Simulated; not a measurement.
# CH4, PBE: a self-consistent calculation at fixed positions

Program: an electronic-structure code (development build), plane waves with its own PAW datasets. The system is an isolated atom, molecule or cluster in a periodic box.

## Input

Lengths are in Å, energies in eV and positions fractional. Keys for the starting density, mixing and convergence are left out.

```yaml
crystal:
  lattice:
    - [11.914657, 0.0, 0.0]
    - [0.0, 11.670227, 0.0]
    - [0.0, 0.0, 11.849639]
  atoms:
    - { symbol: C, position: [0.508596633, 0.472777483, 0.515740502] }
    - { symbol: H, position: [0.573851833, 0.444975001, 0.571513595] }
    - { symbol: H, position: [0.503620031, 0.564926291, 0.517436727] }
    - { symbol: H, position: [0.535564243, 0.450991286, 0.428486405] }
    - { symbol: H, position: [0.426148167, 0.435073709, 0.536355448] }
kpoints:
  mp_grid: { grid: [1, 1, 1], shift: [0.0, 0.0, 0.0] }
magnetization:
  spin_polarized: false
scf:
  occupations: { method: cold, width: 0.1418 }
  lower_state_search: "off"
hamiltonian:
  pseudopotentials: { kind: paw }
  xc: pbe
basis:
  ecutwfc: 420
```

## Result

- Free energy: -315.6672 eV per cell, -63.1334 eV per atom (its zero depends on the PAW datasets)
- Energy extrapolated to zero smearing: -315.6672 eV per cell
- Valence electrons: 8
- k-points at the start of the run: 1
- Spin: not polarised

Electrons near each atom are the smooth valence density's integral over a sphere (radii in Å: C 1.06, H 0.66). The spheres may overlap, only waves up to 11 Å⁻¹ are summed, and the values aren't ionic charges.

| Atom | Electrons |
|---|---|
| C 1 | 4.60 |
| H 2 | 0.90 |
| H 3 | 0.89 |
| H 4 | 0.85 |
| H 5 | 0.85 |

Long-wave Fourier components of the smooth valence density, as its integral over the cell times exp(-iG·r), in electrons:

| h k l | d, Å | Re | Im |
|---|---|---|---|
| 1 0 0 | 11.915 | -7.53 | 0.44 |
| 0 0 1 | 11.850 | -7.51 | 0.71 |
| 0 1 0 | 11.670 | -7.43 | -1.28 |
| 1 0 1 | 8.402 | 7.06 | -1.02 |
| 1 0 -1 | 8.402 | 7.10 | 0.25 |
| 1 1 0 | 8.337 | 7.07 | 0.75 |
| 1 -1 0 | 8.337 | 6.93 | -1.59 |
| 0 1 1 | 8.315 | 7.10 | 0.53 |
| 0 1 -1 | 8.315 | 6.87 | 1.83 |
| 1 1 1 | 6.819 | -6.71 | -0.12 |
| 1 1 -1 | 6.819 | -6.56 | -1.29 |
| 1 -1 1 | 6.819 | -6.42 | 2.03 |
| 1 -1 -1 | 6.819 | -6.65 | 0.85 |
| 2 0 0 | 5.957 | 6.29 | -0.79 |

This state isn't known to be the ground state.
